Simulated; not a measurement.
# KNbO3, PBE0: a self-consistent calculation at fixed positions

Program: an electronic-structure code (development build), plane waves with its own PAW datasets. The cell is a known structure type with other elements put in, at an estimated volume. It was generated, and needn't be a real material.

## Input

Lengths are in Å, energies in eV and positions fractional. Keys for the starting density, mixing and convergence are left out.

```yaml
crystal:
  lattice:
    - [-3.944928, 0.0, 0.0]
    - [0.0, -2.875273, 2.896511]
    - [0.0, 2.875273, 2.896511]
  atoms:
    - { symbol: K, position: [0.0, 0.02736, 0.02736], spin: 0.0 }
    - { symbol: Nb, position: [0.5, 0.5057, 0.5057], spin: 1.0 }
    - { symbol: O, position: [0.0, 0.5487, 0.5487], spin: 0.0 }
    - { symbol: O, position: [0.5, 0.0581, 0.5403], spin: 0.0 }
    - { symbol: O, position: [0.5, 0.5403, 0.0581], spin: 0.0 }
kpoints:
  mp_grid: { grid: [3, 3, 3], shift: [0, 0, 0] }
magnetization:
  spin_polarized: true
scf:
  occupations: { method: fermi_dirac }
hamiltonian:
  pseudopotentials: { kind: paw }
  xc: pbe0
basis:
  ecutwfc: 420
```

## Result

The hybrid ran on the mesh above. Its free energy and density were then corrected to a 5×5×5 mesh, by adding the change that a PBE run showed between the two meshes.

- Free energy: -7800.0671 eV per cell, -1560.0134 eV per atom (its zero depends on the PAW datasets)
- Valence electrons: 40
- k-points at the start of the run: 8
- Spin: collinear, with every site's spin moment under 0.01 μB

Electrons near each atom are the smooth valence density's integral over a sphere (radii in Å: K 1.40, Nb 1.40, O 0.95). The spheres may overlap, only waves up to 11 Å⁻¹ are summed, and the values aren't ionic charges.

| Atom | Electrons |
|---|---|
| K 1 | 7.91 |
| Nb 2 | 12.12 |
| O 3 | 5.80 |
| O 4 | 5.80 |
| O 5 | 5.80 |

Long-wave Fourier components of the smooth valence density, as its integral over the cell times exp(-iG·r), in electrons:

| h k l | d, Å | Re | Im |
|---|---|---|---|
| 0 0 1 | 4.081 | -7.47 | 0.20 |
| 0 1 0 | 4.081 | -7.47 | 0.20 |
| 1 0 0 | 3.945 | -7.26 | 0.00 |
| 0 1 1 | 2.897 | 7.35 | 0.59 |
| 0 1 -1 | 2.875 | 6.75 | 0.00 |
| 1 0 1 | 2.836 | 6.85 | 0.81 |
| 1 0 -1 | 2.836 | 6.85 | -0.81 |
| 1 1 0 | 2.836 | 6.85 | 0.81 |
| 1 -1 0 | 2.836 | 6.85 | -0.81 |
| 1 1 1 | 2.335 | 7.76 | -7.40 |
| 1 -1 -1 | 2.335 | 7.76 | 7.40 |
| 1 1 -1 | 2.324 | 9.94 | 0.00 |
| 1 -1 1 | 2.324 | 9.94 | 0.00 |
| 0 0 2 | 2.041 | 14.4 | -6.78 |

This state isn't known to be the ground state.
